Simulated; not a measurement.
# Er2Ba2Se6Zn2, r2SCAN: a self-consistent calculation at fixed positions

Program: an electronic-structure code (development build), plane waves with its own PAW datasets. The cell is a known structure type with other elements put in, then strained and with its atoms displaced. It was generated, and needn't be a real material.

## Input

Lengths are in Å, energies in eV and positions fractional. Keys for the starting density, mixing and convergence are left out.

```yaml
crystal:
  lattice:
    - [4.05379, 0.031017, 0.060681]
    - [1.967312, -7.885859, -0.049398]
    - [-0.160045, -0.109479, -10.847423]
  atoms:
    - { symbol: Er, position: [0.023077, 0.009087, 0.996837] }
    - { symbol: Er, position: [0.998318, 0.989245, 0.490626] }
    - { symbol: Ba, position: [0.749457, 0.499429, 0.750922] }
    - { symbol: Ba, position: [0.203486, 0.488744, 0.241481] }
    - { symbol: Se, position: [0.370876, 0.230563, 0.933777] }
    - { symbol: Se, position: [0.632101, 0.77018, 0.444386] }
    - { symbol: Se, position: [0.601381, 0.774089, 0.071803] }
    - { symbol: Se, position: [0.383514, 0.223532, 0.551387] }
    - { symbol: Se, position: [0.08995, 0.871909, 0.748796] }
    - { symbol: Se, position: [0.916662, 0.138768, 0.244667] }
    - { symbol: Zn, position: [0.492295, 0.058399, 0.741135] }
    - { symbol: Zn, position: [0.56449, 0.916346, 0.239407] }
kpoints:
  mp_grid: { grid: [5, 3, 2], shift: [0.0, 0.0, 0.5] }
magnetization:
  spin_polarized: false
scf:
  occupations: { method: fermi_dirac, width: 0.0855 }
  lower_state_search: standard
hamiltonian:
  pseudopotentials: { kind: paw }
  xc: r2scan
basis:
  ecutwfc: 500
```

## Result

- Free energy: -75662.0909 eV per cell, -6305.1742 eV per atom (its zero depends on the PAW datasets)
- Energy extrapolated to zero smearing: -75661.7610 eV per cell
- Valence electrons: 184
- k-points at the start of the run: 15
- Spin: not polarised

Electrons near each atom are the smooth valence density's integral over a sphere (radii in Å: Er 1.40, Ba 1.40, Se 1.40, Zn 1.40). The spheres may overlap, only waves up to 11 Å⁻¹ are summed, and the values aren't ionic charges.

| Atom | Electrons |
|---|---|
| Er 1 | 20.07 |
| Er 2 | 20.07 |
| Ba 3 | 7.29 |
| Ba 4 | 7.28 |
| Se 5 | 15.18 |
| Se 6 | 15.19 |
| Se 7 | 15.29 |
| Se 8 | 15.15 |
| Se 9 | 15.16 |
| Se 10 | 15.12 |
| Zn 11 | 11.32 |
| Zn 12 | 11.48 |

Long-wave Fourier components of the smooth valence density, as its integral over the cell times exp(-iG·r), in electrons:

| h k l | d, Å | Re | Im |
|---|---|---|---|
| 0 0 1 | 10.842 | -0.08 | -1.69 |
| 0 1 0 | 7.899 | 73.2 | 0.50 |
| 0 1 1 | 6.446 | 8.50 | -2.00 |
| 0 1 -1 | 6.325 | -9.48 | -3.14 |
| 0 0 2 | 5.421 | 15.6 | -1.45 |
| 0 1 2 | 4.512 | 20.0 | -1.51 |
| 0 1 -2 | 4.429 | 13.2 | -1.14 |
| 0 2 0 | 3.950 | 3.54 | 2.91 |
| 1 0 0 | 3.939 | 1.44 | 0.00 |
| 1 1 0 | 3.911 | -2.16 | -2.65 |
| 1 0 -1 | 3.743 | -20.6 | -2.41 |
| 0 2 1 | 3.735 | -3.52 | 1.91 |
| 1 1 -1 | 3.707 | 15.3 | -8.53 |
| 0 2 -1 | 3.688 | 5.34 | -6.20 |

This state isn't known to be the ground state.
